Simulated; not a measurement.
# GaCo, PBEsol: a self-consistent calculation at fixed positions

Program: an electronic-structure code (development build), plane waves with its own PAW datasets. The system is an isolated atom, molecule or cluster in a periodic box.

## Input

Lengths are in Å, energies in eV and positions fractional. Keys for the starting density, mixing and convergence are left out.

```yaml
crystal:
  lattice:
    - [11.632492, 0.0, 0.0]
    - [0.0, 9.726234, 0.0]
    - [0.0, 0.0, 9.213127]
  atoms:
    - { symbol: Ga, position: [0.370780931, 0.464411633, 0.520278967], spin: 1.0 }
    - { symbol: Co, position: [0.629219069, 0.535588367, 0.479721033], spin: 3.0 }
kpoints:
  mp_grid: { grid: [1, 1, 1], shift: [0.0, 0.0, 0.0] }
magnetization:
  spin_polarized: true
scf:
  occupations: { method: fermi_dirac }
hamiltonian:
  pseudopotentials: { kind: paw }
  xc: pbesol
basis:
  ecutwfc: 420
```

## Result

- Free energy: -8829.0946 eV per cell, -4414.5473 eV per atom (its zero depends on the PAW datasets)
- Energy extrapolated to zero smearing: -8829.0621 eV per cell
- Valence electrons: 30
- k-points at the start of the run: 1
- Spin: collinear
- Total spin moment of the cell: about 2.0 μB

Electrons near each atom are the smooth valence density's integral over a sphere (radii in Å: Ga 1.40, Co 1.39). The spheres may overlap, only waves up to 11 Å⁻¹ are summed, and the values aren't ionic charges. The spin moments are the program's own, from other spheres that don't overlap.

| Atom | Electrons | Spin moment, μB |
|---|---|---|
| Ga 1 | 11.47 | -0.16 |
| Co 2 | 15.80 | 2.29 |

Long-wave Fourier components of the smooth valence density, as its integral over the cell times exp(-iG·r), in electrons:

| h k l | d, Å | Re | Im |
|---|---|---|---|
| 1 0 0 | 11.633 | -20.1 | 3.09 |
| 0 1 0 | 9.726 | -28.1 | 0.92 |
| 0 0 1 | 9.213 | -28.5 | -0.53 |
| 1 1 0 | 7.462 | 14.4 | -3.60 |
| 1 -1 0 | 7.462 | 23.3 | -2.28 |
| 1 0 1 | 7.222 | 21.7 | -2.59 |
| 1 0 -1 | 7.222 | 16.5 | -3.34 |
| 0 1 1 | 6.689 | 27.5 | -0.39 |
| 0 1 -1 | 6.689 | 25.9 | -1.39 |
| 2 0 0 | 5.816 | -1.26 | -4.21 |
| 1 1 1 | 5.798 | -16.6 | 3.18 |
| 1 1 -1 | 5.798 | -10.7 | 3.74 |
| 1 -1 1 | 5.798 | -24.1 | 1.76 |
| 1 -1 -1 | 5.798 | -20.3 | 2.62 |

This state isn't known to be the ground state.
